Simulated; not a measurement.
# BeK4As2, a composed functional: a self-consistent calculation at fixed positions

Program: an electronic-structure code (development build), plane waves with its own PAW datasets. The cell is strained, with displaced atoms. It was generated, and needn't be a real material.

## Input

Lengths are in Å, energies in eV and positions fractional. Keys for the starting density, mixing and convergence are left out.

```yaml
crystal:
  lattice:
    - [2.795718, 4.922701, -0.045676]
    - [-2.861289, 4.960559, -0.050816]
    - [0.029639, -3.378755, 8.70228]
  atoms:
    - { symbol: Be, position: [0.99117, 0.021921, 0.005706] }
    - { symbol: K, position: [0.375241, 0.378768, 0.12723] }
    - { symbol: K, position: [0.625854, 0.61511, 0.882865] }
    - { symbol: As, position: [0.098906, 0.063253, 0.235382] }
    - { symbol: As, position: [0.922727, 0.925337, 0.760651] }
    - { symbol: K, position: [0.202818, 0.199945, 0.621969] }
    - { symbol: K, position: [0.793208, 0.790753, 0.385531] }
kpoints:
  mp_grid: { grid: [3, 2, 1], shift: [0, 0, 0] }
magnetization:
  spin_polarized: false
scf:
  occupations: { method: cold, width: 0.2317 }
hamiltonian:
  pseudopotentials: { kind: paw }
  xc: { exchange: pbe, correlation: pbe, exx: { coeff: 0.401 } }
basis:
  ecutwfc: 420
```

## Result

The hybrid ran on the mesh above. Its free energy and density were then corrected to a 4×4×2 mesh, by adding the change that a PBE run showed between the two meshes.

- Free energy: -15970.5442 eV per cell, -2281.5063 eV per atom (its zero depends on the PAW datasets)
- Valence electrons: 68
- k-points at the start of the run: 4
- Spin: not polarised

Electrons near each atom are the smooth valence density's integral over a sphere (radii in Å: Be 1.31, K 1.40, As 1.40). The spheres may overlap, only waves up to 11 Å⁻¹ are summed, and the values aren't ionic charges.

| Atom | Electrons |
|---|---|
| Be 1 | 2.09 |
| K 2 | 7.83 |
| K 3 | 7.84 |
| As 4 | 14.15 |
| As 5 | 14.07 |
| K 6 | 7.83 |
| K 7 | 7.83 |

Long-wave Fourier components of the smooth valence density, as its integral over the cell times exp(-iG·r), in electrons:

| h k l | d, Å | Re | Im |
|---|---|---|---|
| 0 0 1 | 8.669 | 3.76 | -0.09 |
| 1 1 -1 | 4.871 | 18.3 | -1.28 |
| 0 1 0 | 4.841 | 18.5 | 0.58 |
| 1 0 0 | 4.790 | 17.3 | -1.35 |
| 0 1 -1 | 4.633 | 1.35 | -0.44 |
| 1 1 0 | 4.589 | 4.40 | -1.01 |
| 1 0 -1 | 4.582 | 4.45 | -1.51 |
| 0 0 2 | 4.334 | -22.1 | -0.79 |
| 1 1 -2 | 3.971 | -15.5 | 0.11 |
| 0 1 1 | 3.911 | -14.2 | -0.34 |
| 1 0 1 | 3.888 | -16.7 | 0.95 |
| 0 1 -2 | 3.601 | 0.94 | 1.27 |
| 1 0 -2 | 3.574 | 3.04 | 2.80 |
| 1 1 1 | 3.548 | 2.81 | 0.32 |

This state isn't known to be the ground state.
